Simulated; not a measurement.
# PbTiO3, r2SCAN: a self-consistent calculation at fixed positions

Program: an electronic-structure code (development build), plane waves with its own PAW datasets. The cell matches entry 2107525 of the Crystallography Open Database, at 1.025 times its volume per atom.

## Input

Lengths are in Å, energies in eV and positions fractional. Keys for the starting density, mixing and convergence are left out.

```yaml
crystal:
  lattice:
    - [3.96593183, 0.0, 0.0]
    - [0.0, 3.96593183, 0.0]
    - [0.0, 0.0, 4.10142618]
  atoms:
    - { symbol: Pb, position: [0.0, 0.0, 0.0] }
    - { symbol: Ti, position: [0.5, 0.5, 0.5284] }
    - { symbol: O, position: [0.5, 0.5, 0.084] }
    - { symbol: O, position: [0.5, 0.0, 0.582] }
    - { symbol: O, position: [0.0, 0.5, 0.582] }
kpoints:
  mp_grid: { grid: [5, 5, 5], shift: [0.0, 0.0, 0.5] }
magnetization:
  spin_polarized: false
scf:
  occupations: { method: fermi_dirac }
  lower_state_search: "off"
hamiltonian:
  pseudopotentials: { kind: paw }
  xc: r2scan
basis:
  ecutwfc: 500
```

## Result

- Free energy: -16135.8062 eV per cell, -3227.1612 eV per atom (its zero depends on the PAW datasets)
- Energy extrapolated to zero smearing: -16135.8062 eV per cell
- Valence electrons: 44
- k-points at the start of the run: 18
- Spin: not polarised

Electrons near each atom are the smooth valence density's integral over a sphere (radii in Å: Pb 1.40, Ti 1.40, O 0.95). The spheres may overlap, only waves up to 11 Å⁻¹ are summed, and the values aren't ionic charges.

| Atom | Electrons |
|---|---|
| Pb 1 | 11.76 |
| Ti 2 | 11.76 |
| O 3 | 5.71 |
| O 4 | 5.72 |
| O 5 | 5.72 |

Long-wave Fourier components of the smooth valence density, as its integral over the cell times exp(-iG·r), in electrons:

| h k l | d, Å | Re | Im |
|---|---|---|---|
| 0 0 1 | 4.101 | -3.59 | 4.00 |
| 0 1 0 | 3.966 | -4.34 | 0.00 |
| 1 0 0 | 3.966 | -4.34 | 0.00 |
| 0 1 1 | 2.851 | 10.0 | 0.99 |
| 0 1 -1 | 2.851 | 10.0 | -0.99 |
| 1 0 1 | 2.851 | 10.0 | 0.99 |
| 1 0 -1 | 2.851 | 10.0 | -0.99 |
| 1 1 0 | 2.804 | 9.34 | 0.00 |
| 1 -1 0 | 2.804 | 9.34 | 0.00 |
| 1 1 1 | 2.315 | 9.38 | -4.48 |
| 1 1 -1 | 2.315 | 9.38 | 4.48 |
| 1 -1 1 | 2.315 | 9.38 | -4.48 |
| 1 -1 -1 | 2.315 | 9.38 | 4.48 |
| 0 0 2 | 2.051 | 13.9 | -9.91 |

This state isn't known to be the ground state.
